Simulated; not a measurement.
# Be2Fe2, PBE: a self-consistent calculation at fixed positions

Program: an electronic-structure code (development build), plane waves with its own PAW datasets. The cell is disordered. It was generated, and needn't be a real material.

## Input

Lengths are in Å, energies in eV and positions fractional. Keys for the starting density, mixing and convergence are left out.

```yaml
crystal:
  lattice:
    - [3.297037, -0.248647, 0.060892]
    - [-0.290146, 3.675434, 0.199484]
    - [-0.394195, -0.013537, 3.471495]
  atoms:
    - { symbol: Be, position: [0.241262, 0.329993, 0.941708] }
    - { symbol: Be, position: [0.742228, 0.700168, 0.915469] }
    - { symbol: Fe, position: [0.767418, 0.33476, 0.456906] }
    - { symbol: Fe, position: [0.300164, 0.807402, 0.301729] }
kpoints:
  mp_grid: { grid: [6, 5, 5], shift: [0.5, 0.5, 0.5] }
magnetization:
  spin_polarized: false
scf:
  occupations: { method: fermi_dirac }
  lower_state_search: "off"
hamiltonian:
  pseudopotentials: { kind: paw }
  xc: pbe
basis:
  ecutwfc: 420
```

## Result

- Free energy: -9144.6863 eV per cell, -2286.1716 eV per atom (its zero depends on the PAW datasets)
- Energy extrapolated to zero smearing: -9144.5839 eV per cell
- Valence electrons: 36
- k-points at the start of the run: 75
- Spin: not polarised

Electrons near each atom are the smooth valence density's integral over a sphere (radii in Å: Be 1.31, Fe 1.40). The spheres may overlap, only waves up to 11 Å⁻¹ are summed, and the values aren't ionic charges.

| Atom | Electrons |
|---|---|
| Be 1 | 2.37 |
| Be 2 | 2.47 |
| Fe 3 | 15.97 |
| Fe 4 | 15.99 |

Long-wave Fourier components of the smooth valence density, as its integral over the cell times exp(-iG·r), in electrons:

| h k l | d, Å | Re | Im |
|---|---|---|---|
| 0 1 0 | 3.646 | -2.77 | 1.04 |
| 0 0 1 | 3.475 | -14.3 | -14.3 |
| 1 0 0 | 3.256 | -2.43 | 0.52 |
| 1 -1 0 | 2.629 | -19.4 | -4.72 |
| 0 1 1 | 2.574 | 10.4 | 3.34 |
| 1 0 -1 | 2.485 | 6.39 | -9.34 |
| 0 1 -1 | 2.460 | -2.98 | 7.44 |
| 1 0 1 | 2.280 | -6.08 | -3.67 |
| 1 1 0 | 2.268 | 14.5 | -11.5 |
| 1 -1 -1 | 2.208 | 12.6 | -7.19 |
| 1 -1 1 | 2.001 | 8.83 | 13.4 |
| 1 1 -1 | 1.928 | -2.20 | 13.9 |
| 1 1 1 | 1.872 | -13.7 | -1.35 |
| 0 2 0 | 1.823 | -9.30 | 11.6 |

This state isn't known to be the ground state.
